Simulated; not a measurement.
# N4Al8C3O, r2SCAN: a self-consistent calculation at fixed positions

Program: an electronic-structure code (development build), plane waves with its own PAW datasets. The cell is a crystal's, with a point defect. It was generated, and needn't be a real material.

## Input

Lengths are in Å, energies in eV and positions fractional. Keys for the starting density, mixing and convergence are left out.

```yaml
crystal:
  lattice:
    - [3.325607, -0.03247, 0.009006]
    - [-1.690924, 2.915833, 0.053803]
    - [0.070231, -1.548176, 18.368069]
  atoms:
    - { symbol: "N", position: [0.035324, 0.109404, 0.301551] }
    - { symbol: "N", position: [0.844811, 0.783516, 0.694997] }
    - { symbol: Al, position: [0.194979, 0.329695, 0.44164] }
    - { symbol: Al, position: [0.856444, 0.685234, 0.534497] }
    - { symbol: "N", position: [0.747475, 0.540841, 0.168022] }
    - { symbol: "N", position: [0.322365, 0.584986, 0.844172] }
    - { symbol: Al, position: [0.775492, 0.583257, 0.315566] }
    - { symbol: Al, position: [0.204608, 0.378345, 0.676962] }
    - { symbol: C, position: [0.862013, 0.641616, 0.435624] }
    - { symbol: C, position: [0.227739, 0.391845, 0.556622] }
    - { symbol: Al, position: [0.726963, 0.35686, 0.060993] }
    - { symbol: Al, position: [0.362184, 0.633686, 0.95913] }
    - { symbol: Al, position: [0.029543, 0.089584, 0.194538] }
    - { symbol: Al, position: [0.887617, 0.867914, 0.80746] }
    - { symbol: C, position: [0.040404, 0.045081, 0.996256] }
    - { symbol: O, position: [0.180814, 0.619331, 0.101709] }
kpoints:
  mp_grid: { grid: [6, 6, 1], shift: [0.5, 0.5, 0.0] }
magnetization:
  spin_polarized: false
scf:
  occupations: { method: fermi_dirac, width: 0.0692 }
  lower_state_search: "off"
hamiltonian:
  pseudopotentials: { kind: paw }
  xc: r2scan
basis:
  ecutwfc: 500
```

## Result

- Free energy: -7187.1744 eV per cell, -449.1984 eV per atom (its zero depends on the PAW datasets)
- Energy extrapolated to zero smearing: -7187.1369 eV per cell
- Valence electrons: 62
- k-points at the start of the run: 18
- Spin: not polarised

Electrons near each atom are the smooth valence density's integral over a sphere (radii in Å: N 1.02, Al 1.40, C 1.06, O 0.95). The spheres may overlap, only waves up to 11 Å⁻¹ are summed, and the values aren't ionic charges.

| Atom | Electrons |
|---|---|
| N 1 | 5.18 |
| N 2 | 5.06 |
| Al 3 | 3.25 |
| Al 4 | 3.47 |
| N 5 | 5.11 |
| N 6 | 4.96 |
| Al 7 | 3.40 |
| Al 8 | 2.92 |
| C 9 | 4.24 |
| C 10 | 4.01 |
| Al 11 | 4.30 |
| Al 12 | 2.75 |
| Al 13 | 3.33 |
| Al 14 | 2.74 |
| C 15 | 3.98 |
| O 16 | 5.90 |

Long-wave Fourier components of the smooth valence density, as its integral over the cell times exp(-iG·r), in electrons:

| h k l | d, Å | Re | Im |
|---|---|---|---|
| 0 0 1 | 18.395 | 2.83 | -4.68 |
| 0 0 2 | 9.198 | 0.42 | -4.90 |
| 0 0 3 | 6.132 | -2.62 | -4.58 |
| 0 0 4 | 4.599 | -2.10 | -1.64 |
| 0 0 5 | 3.679 | -4.99 | -0.63 |
| 0 0 6 | 3.066 | 6.53 | 1.49 |
| 1 -1 0 | 2.907 | 8.47 | 1.96 |
| 0 1 0 | 2.894 | -8.14 | 6.67 |
| 1 -1 1 | 2.888 | -9.13 | 4.05 |
| 0 1 -1 | 2.887 | 2.14 | 1.81 |
| 1 0 0 | 2.860 | 10.8 | -2.39 |
| 1 -1 -1 | 2.855 | -0.61 | 0.35 |
| 1 0 -1 | 2.837 | -2.68 | 0.39 |
| 0 1 1 | 2.831 | -4.27 | 2.84 |

This state isn't known to be the ground state.
